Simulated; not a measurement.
# Se8Au4Ce4, PBE: a self-consistent calculation at fixed positions

Program: an electronic-structure code (development build), plane waves with its own PAW datasets. The cell is a known structure type with other elements put in, then strained and with its atoms displaced. It was generated, and needn't be a real material.

## Input

Lengths are in Å, energies in eV and positions fractional. Keys for the starting density, mixing and convergence are left out.

```yaml
crystal:
  lattice:
    - [6.942184, 0.015173, 0.053267]
    - [0.016841, 7.868355, -0.082563]
    - [-0.888043, -0.080222, 7.159158]
  atoms:
    - { symbol: Se, position: [0.075252, 0.373379, 0.285632] }
    - { symbol: Se, position: [0.855867, 0.873243, 0.234297] }
    - { symbol: Se, position: [0.900609, 0.594718, 0.695942] }
    - { symbol: Se, position: [0.154702, 0.081166, 0.810509] }
    - { symbol: Se, position: [0.56729, 0.28136, 0.984385] }
    - { symbol: Se, position: [0.384044, 0.763779, 0.513192] }
    - { symbol: Se, position: [0.404262, 0.695127, 0.025252] }
    - { symbol: Se, position: [0.590444, 0.244967, 0.521572] }
    - { symbol: Au, position: [0.075034, 0.688233, 0.063801] }
    - { symbol: Au, position: [0.917572, 0.174117, 0.476822] }
    - { symbol: Au, position: [0.92272, 0.314833, 0.945038] }
    - { symbol: Au, position: [0.079996, 0.82471, 0.549598] }
    - { symbol: Ce, position: [0.321555, 0.044637, 0.217097] }
    - { symbol: Ce, position: [0.732574, 0.540827, 0.287785] }
    - { symbol: Ce, position: [0.674877, 0.94574, 0.770724] }
    - { symbol: Ce, position: [0.320988, 0.444624, 0.70445] }
kpoints:
  mp_grid: { grid: [3, 3, 3], shift: [0.0, 0.0, 0.0] }
magnetization:
  spin_polarized: false
scf:
  occupations: { method: fermi_dirac }
  lower_state_search: "off"
hamiltonian:
  pseudopotentials: { kind: paw }
  xc: pbe
basis:
  ecutwfc: 420
```

## Result

- Free energy: -122667.5395 eV per cell, -7666.7212 eV per atom (its zero depends on the PAW datasets)
- Energy extrapolated to zero smearing: -122666.9429 eV per cell
- Valence electrons: 252
- k-points at the start of the run: 14
- Spin: not polarised

Electrons near each atom are the smooth valence density's integral over a sphere (radii in Å: Se 1.40, Au 1.40, Ce 1.40). The spheres may overlap, only waves up to 11 Å⁻¹ are summed, and the values aren't ionic charges.

| Atom | Electrons |
|---|---|
| Se 1 | 15.23 |
| Se 2 | 15.11 |
| Se 3 | 15.07 |
| Se 4 | 15.00 |
| Se 5 | 15.15 |
| Se 6 | 15.44 |
| Se 7 | 15.22 |
| Se 8 | 15.25 |
| Au 9 | 17.96 |
| Au 10 | 17.96 |
| Au 11 | 17.86 |
| Au 12 | 18.13 |
| Ce 13 | 9.24 |
| Ce 14 | 9.36 |
| Ce 15 | 9.22 |
| Ce 16 | 9.31 |

Long-wave Fourier components of the smooth valence density, as its integral over the cell times exp(-iG·r), in electrons:

| h k l | d, Å | Re | Im |
|---|---|---|---|
| 0 1 0 | 7.867 | -3.31 | 0.34 |
| 0 0 1 | 7.165 | -4.47 | 2.78 |
| 1 0 0 | 6.896 | 40.1 | -1.62 |
| 0 1 -1 | 5.354 | -24.0 | -4.71 |
| 1 0 -1 | 5.282 | -9.87 | 0.52 |
| 0 1 1 | 5.241 | -9.02 | 0.40 |
| 1 1 0 | 5.190 | 24.4 | -1.07 |
| 1 -1 0 | 5.181 | -26.7 | -8.84 |
| 1 0 1 | 4.705 | -0.94 | -10.8 |
| 1 1 -1 | 4.421 | -13.7 | -7.57 |
| 1 -1 -1 | 4.351 | -12.8 | 0.69 |
| 1 -1 1 | 4.061 | 6.01 | -1.25 |
| 1 1 1 | 4.015 | -9.30 | 4.87 |
| 0 2 0 | 3.933 | -50.8 | 2.76 |

This state isn't known to be the ground state.
